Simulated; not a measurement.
# B2Ru3N, a composed functional: a self-consistent calculation at fixed positions

Program: an electronic-structure code (development build), plane waves with its own PAW datasets. The cell is a known structure type with other elements put in, at an estimated volume. It was generated, and needn't be a real material.

## Input

Lengths are in Å, energies in eV and positions fractional. Keys for the starting density, mixing and convergence are left out.

```yaml
crystal:
  lattice:
    - [2.486645, 4.306994, 0.0]
    - [-2.486645, 4.306994, 0.0]
    - [0.0, 0.0, 2.66721]
  atoms:
    - { symbol: B, position: [0.3333, 0.3334, 0.0] }
    - { symbol: B, position: [0.6666, 0.6667, 0.0] }
    - { symbol: Ru, position: [0.5, 0.5, 0.5] }
    - { symbol: Ru, position: [0.5, 0.0, 0.5] }
    - { symbol: Ru, position: [0.0, 0.5, 0.5] }
    - { symbol: "N", position: [0.0, 0.0, 0.0] }
kpoints:
  mp_grid: { grid: [4, 4, 7], shift: [0.0, 0.0, 0.0] }
magnetization:
  spin_polarized: false
scf:
  occupations: { method: tetrahedron }
  lower_state_search: "off"
hamiltonian:
  pseudopotentials: { kind: paw }
  xc: { exchange: r2scan, correlation: pbe }
basis:
  ecutwfc: 500
```

## Result

- Free energy: -18356.8975 eV per cell, -3059.4829 eV per atom (its zero depends on the PAW datasets)
- Valence electrons: 59
- k-points at the start of the run: 28
- Spin: not polarised

Electrons near each atom are the smooth valence density's integral over a sphere (radii in Å: B 1.15, Ru 1.40, N 1.02). The spheres may overlap, only waves up to 11 Å⁻¹ are summed, and the values aren't ionic charges.

| Atom | Electrons |
|---|---|
| B 1 | 4.42 |
| B 2 | 4.42 |
| Ru 3 | 16.42 |
| Ru 4 | 16.42 |
| Ru 5 | 16.42 |
| N 6 | 4.26 |

Long-wave Fourier components of the smooth valence density, as its integral over the cell times exp(-iG·r), in electrons:

| h k l | d, Å | Re | Im |
|---|---|---|---|
| 0 1 0 | 4.307 | -10.3 | 0.00 |
| 1 0 0 | 4.307 | -10.3 | 0.00 |
| 1 1 0 | 4.307 | -10.3 | 0.00 |
| 0 0 1 | 2.667 | -20.4 | 0.00 |
| 1 -1 0 | 2.487 | -3.11 | 0.00 |
| 1 2 0 | 2.487 | -3.11 | 0.00 |
| 2 1 0 | 2.487 | -3.11 | 0.00 |
| 0 1 1 | 2.268 | 8.53 | 0.00 |
| 0 1 -1 | 2.268 | 8.53 | 0.00 |
| 1 0 1 | 2.268 | 8.53 | 0.00 |
| 1 0 -1 | 2.268 | 8.53 | 0.00 |
| 1 1 1 | 2.268 | 8.53 | 0.00 |
| 1 1 -1 | 2.268 | 8.53 | 0.00 |
| 0 2 0 | 2.154 | 21.1 | 0.00 |

This state isn't known to be the ground state.
